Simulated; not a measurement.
# Pt2Ba2, a composed functional: a self-consistent calculation at fixed positions

Program: an electronic-structure code (development build), plane waves with its own PAW datasets. The cell matches entry 4113101 of the Crystallography Open Database, at 0.974 times its volume per atom.

## Input

Lengths are in Å, energies in eV and positions fractional. Keys for the starting density, mixing and convergence are left out.

```yaml
crystal:
  lattice:
    - [2.506384, 4.341184, 0.0]
    - [-2.506384, 4.341184, 0.0]
    - [0.0, 0.0, 5.372593]
  atoms:
    - { symbol: Pt, position: [0.0, 0.0, 0.0] }
    - { symbol: Pt, position: [0.0, 0.0, 0.5] }
    - { symbol: Ba, position: [0.3333, 0.3334, 0.25] }
    - { symbol: Ba, position: [0.6666, 0.6667, 0.75] }
kpoints:
  mp_grid: { grid: [3, 3, 2], shift: [0, 0, 0] }
magnetization:
  spin_polarized: false
scf:
  occupations: { method: fermi_dirac }
hamiltonian:
  pseudopotentials: { kind: paw }
  xc: { exchange: pbe, correlation: pbe, exx: { coeff: 0.115 } }
basis:
  ecutwfc: 420
```

## Result

The hybrid ran on the mesh above. Its free energy and density were then corrected to a 4×4×4 mesh, by adding the change that a PBE run showed between the two meshes.

- Free energy: -36951.1689 eV per cell, -9237.7922 eV per atom (its zero depends on the PAW datasets)
- Valence electrons: 56
- k-points at the start of the run: 8
- Spin: not polarised

Electrons near each atom are the smooth valence density's integral over a sphere (radii in Å: Pt 1.40, Ba 1.40). The spheres may overlap, only waves up to 11 Å⁻¹ are summed, and the values aren't ionic charges.

| Atom | Electrons |
|---|---|
| Pt 1 | 17.04 |
| Pt 2 | 17.04 |
| Ba 3 | 7.43 |
| Ba 4 | 7.43 |

Long-wave Fourier components of the smooth valence density, as its integral over the cell times exp(-iG·r), in electrons:

| h k l | d, Å | Re | Im |
|---|---|---|---|
| 0 1 0 | 4.341 | 22.6 | 0.00 |
| 1 0 0 | 4.341 | 22.6 | 0.00 |
| 1 1 0 | 4.341 | 22.6 | 0.00 |
| 0 1 1 | 3.377 | -7.23 | 0.00 |
| 0 1 -1 | 3.377 | 7.23 | 0.00 |
| 1 0 1 | 3.377 | -7.23 | 0.00 |
| 1 0 -1 | 3.377 | 7.23 | 0.00 |
| 1 1 1 | 3.377 | 7.24 | 0.00 |
| 1 1 -1 | 3.377 | -7.24 | 0.00 |
| 0 0 2 | 2.686 | 13.9 | 0.00 |
| 1 -1 0 | 2.506 | 22.3 | 0.00 |
| 1 2 0 | 2.506 | 22.3 | 0.00 |
| 2 1 0 | 2.506 | 22.3 | 0.00 |
| 0 1 2 | 2.284 | 17.6 | 0.00 |

This state isn't known to be the ground state.
